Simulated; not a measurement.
# F6TiAg, PBE: a self-consistent calculation at fixed positions

Program: an electronic-structure code (development build), plane waves with its own PAW datasets. The cell matches entry 1509334 of the Crystallography Open Database, at 0.976 times its volume per atom.

## Input

Lengths are in Å, energies in eV and positions fractional. Keys for the starting density, mixing and convergence are left out.

```yaml
crystal:
  lattice:
    - [5.118283, 0.0, 0.0]
    - [-2.44035, 4.500181, 0.0]
    - [-0.124763, -2.9728, 4.778482]
  atoms:
    - { symbol: F, position: [0.5802, 0.4397, 0.7236] }
    - { symbol: F, position: [0.4198, 0.5603, 0.2764] }
    - { symbol: Ti, position: [0.5, 0.0, 0.5] }
    - { symbol: F, position: [0.2685, 0.8775, 0.7277] }
    - { symbol: F, position: [0.7315, 0.1225, 0.2723] }
    - { symbol: F, position: [0.8632, 0.1258, 0.7329] }
    - { symbol: F, position: [0.1368, 0.8742, 0.2671] }
    - { symbol: Ag, position: [0.0, 0.0, 0.0] }
kpoints:
  mp_grid: { grid: [4, 5, 4], shift: [0.5, 0.5, 0.5] }
magnetization:
  spin_polarized: false
scf:
  occupations: { method: fermi_dirac }
  lower_state_search: "off"
hamiltonian:
  pseudopotentials: { kind: paw }
  xc: pbe
basis:
  ecutwfc: 420
```

## Result

- Free energy: -14943.7034 eV per cell, -1867.9629 eV per atom (its zero depends on the PAW datasets)
- Energy extrapolated to zero smearing: -14943.6222 eV per cell
- Valence electrons: 73
- k-points at the start of the run: 40
- Spin: not polarised

Electrons near each atom are the smooth valence density's integral over a sphere (radii in Å: F 0.96, Ti 1.40, Ag 1.40). The spheres may overlap, only waves up to 11 Å⁻¹ are summed, and the values aren't ionic charges.

| Atom | Electrons |
|---|---|
| F 1 | 6.72 |
| F 2 | 6.72 |
| Ti 3 | 12.50 |
| F 4 | 6.71 |
| F 5 | 6.71 |
| F 6 | 6.71 |
| F 7 | 6.71 |
| Ag 8 | 17.89 |

Long-wave Fourier components of the smooth valence density, as the integral over the cell of the density times exp(-iG·r), in electrons:

| h k l | d, Å | Re | Im |
|---|---|---|---|
| 0 0 1 | 4.779 | 1.19 | 0.00 |
| 0 1 -1 | 4.287 | 1.25 | 0.00 |
| 1 0 0 | 4.286 | 2.04 | 0.00 |
| 1 -1 0 | 4.218 | 3.58 | 0.00 |
| 0 1 0 | 3.821 | 28.5 | 0.00 |
| 1 0 -1 | 3.820 | 26.6 | 0.00 |
| 1 -1 1 | 3.730 | 27.2 | 0.00 |
| 0 1 -2 | 2.796 | 14.2 | 0.00 |
| 1 0 1 | 2.796 | 17.0 | 0.00 |
| 1 -1 -1 | 2.793 | 14.5 | 0.00 |
| 1 1 -1 | 2.618 | 5.64 | 0.00 |
| 1 -2 1 | 2.559 | 3.52 | 0.00 |
| 2 -1 0 | 2.558 | 2.22 | 0.00 |
| 0 1 1 | 2.424 | 8.04 | 0.00 |

This state isn't known to be the ground state.
